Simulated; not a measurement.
# Co3B2Ce, r2SCANh: a self-consistent calculation at fixed positions

Program: an electronic-structure code (development build), plane waves with its own PAW datasets. The cell is strained, with displaced atoms. It was generated, and needn't be a real material.

## Input

Lengths are in Å, energies in eV and positions fractional. Keys for the starting density, mixing and convergence are left out.

```yaml
crystal:
  lattice:
    - [5.13562415, 0.02819859, -0.00788409]
    - [-2.5433914, 4.42035496, -0.00529977]
    - [-0.00473263, -0.00640588, 3.0713324]
  atoms:
    - { symbol: Co, position: [0.47696719, 0.97274785, 0.48022224] }
    - { symbol: Co, position: [0.49728651, 0.50103713, 0.53572735] }
    - { symbol: Co, position: [0.98241994, 0.47377202, 0.48430563] }
    - { symbol: B, position: [0.29861799, 0.64661807, 0.0094056] }
    - { symbol: B, position: [0.67385091, 0.35123868, 0.96182157] }
    - { symbol: Ce, position: [0.98355987, 0.97897671, 0.02531904] }
kpoints:
  mp_grid: { grid: [2, 2, 4], shift: [0, 0, 0] }
magnetization:
  spin_polarized: false
scf:
  occupations: { method: fermi_dirac }
hamiltonian:
  pseudopotentials: { kind: paw }
  xc: r2scanh
basis:
  ecutwfc: 500
```

## Result

The hybrid ran on the mesh above. Its free energy and density were then corrected to a 4×4×6 mesh, by adding the change that an r2SCAN run showed between the two meshes.

- Free energy: -22294.0793 eV per cell, -3715.6799 eV per atom (its zero depends on the PAW datasets)
- Valence electrons: 69
- k-points at the start of the run: 12
- Spin: not polarised

Electrons near each atom are the smooth valence density's integral over a sphere (radii in Å: Co 1.39, B 1.15, Ce 1.40). The spheres may overlap, only waves up to 11 Å⁻¹ are summed, and the values aren't ionic charges.

| Atom | Electrons |
|---|---|
| Co 1 | 17.13 |
| Co 2 | 17.28 |
| Co 3 | 17.39 |
| B 4 | 2.90 |
| B 5 | 2.93 |
| Ce 6 | 9.40 |

Long-wave Fourier components of the smooth valence density, as its integral over the cell times exp(-iG·r), in electrons:

| h k l | d, Å | Re | Im |
|---|---|---|---|
| 1 0 0 | 4.465 | -8.83 | -0.11 |
| 0 1 0 | 4.434 | -9.86 | 1.18 |
| 1 -1 0 | 4.423 | -9.38 | 1.15 |
| 0 0 1 | 3.071 | -30.5 | -0.47 |
| 1 1 0 | 2.574 | -5.57 | -5.75 |
| 2 -1 0 | 2.568 | -6.56 | 0.84 |
| 1 -2 0 | 2.550 | -6.57 | -0.89 |
| 1 0 -1 | 2.536 | 13.7 | 3.69 |
| 0 1 -1 | 2.530 | 12.7 | 3.75 |
| 1 0 1 | 2.525 | 13.1 | -2.09 |
| 1 -1 -1 | 2.523 | 13.3 | -5.90 |
| 1 -1 1 | 2.522 | 13.9 | 3.25 |
| 0 1 1 | 2.520 | 13.4 | -3.19 |
| 2 0 0 | 2.233 | 31.8 | 5.92 |

This state isn't known to be the ground state.
